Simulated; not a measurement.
# Ni2Sb4, r2SCAN: a self-consistent calculation at fixed positions

Program: an electronic-structure code (development build), plane waves with its own PAW datasets. The cell is a known structure type with other elements put in, at an estimated volume. It was generated, and needn't be a real material.

## Input

Lengths are in Å, energies in eV and positions fractional. Keys for the starting density, mixing and convergence are left out.

```yaml
crystal:
  lattice:
    - [4.158738, 0.0, 0.0]
    - [2.079369, -7.684853, 0.0]
    - [0.0, 0.0, -4.082519]
  atoms:
    - { symbol: Ni, position: [0.104, 0.792, 0.75] }
    - { symbol: Ni, position: [0.896, 0.208, 0.25] }
    - { symbol: Sb, position: [0.435, 0.13, 0.75] }
    - { symbol: Sb, position: [0.565, 0.87, 0.25] }
    - { symbol: Sb, position: [0.75, 0.5, 0.75] }
    - { symbol: Sb, position: [0.25, 0.5, 0.25] }
kpoints:
  mp_grid: { grid: [5, 3, 5], shift: [0.0, 0.0, 0.0] }
magnetization:
  spin_polarized: false
scf:
  occupations: { method: fermi_dirac }
  lower_state_search: "off"
hamiltonian:
  pseudopotentials: { kind: paw }
  xc: r2scan
basis:
  ecutwfc: 500
```

## Result

- Free energy: -37683.6419 eV per cell, -6280.6070 eV per atom (its zero depends on the PAW datasets)
- Energy extrapolated to zero smearing: -37683.5737 eV per cell
- Valence electrons: 96
- k-points at the start of the run: 24
- Spin: not polarised

Electrons near each atom are the smooth valence density's integral over a sphere (radii in Å: Ni 1.38, Sb 1.40). The spheres may overlap, only waves up to 11 Å⁻¹ are summed, and the values aren't ionic charges.

| Atom | Electrons |
|---|---|
| Ni 1 | 17.22 |
| Ni 2 | 17.22 |
| Sb 3 | 13.05 |
| Sb 4 | 13.05 |
| Sb 5 | 13.11 |
| Sb 6 | 13.11 |

Long-wave Fourier components of the smooth valence density, as its integral over the cell times exp(-iG·r), in electrons:

| h k l | d, Å | Re | Im |
|---|---|---|---|
| 0 1 0 | 7.685 | 0.41 | 0.00 |
| 1 0 0 | 4.014 | 4.38 | 0.00 |
| 1 1 0 | 4.014 | 4.38 | 0.00 |
| 0 2 0 | 3.842 | -6.33 | 0.00 |
| 0 1 1 | 3.605 | -13.6 | 0.00 |
| 0 1 -1 | 3.605 | 13.6 | 0.00 |
| 1 2 0 | 3.229 | -17.1 | 0.00 |
| 1 -1 0 | 3.229 | -17.1 | 0.00 |
| 1 0 1 | 2.862 | 5.94 | 0.00 |
| 1 0 -1 | 2.862 | -5.94 | 0.00 |
| 1 1 1 | 2.862 | -5.93 | 0.00 |
| 1 1 -1 | 2.862 | 5.93 | 0.00 |
| 0 2 1 | 2.798 | 3.46 | 0.00 |
| 0 2 -1 | 2.798 | -3.46 | 0.00 |

This state isn't known to be the ground state.
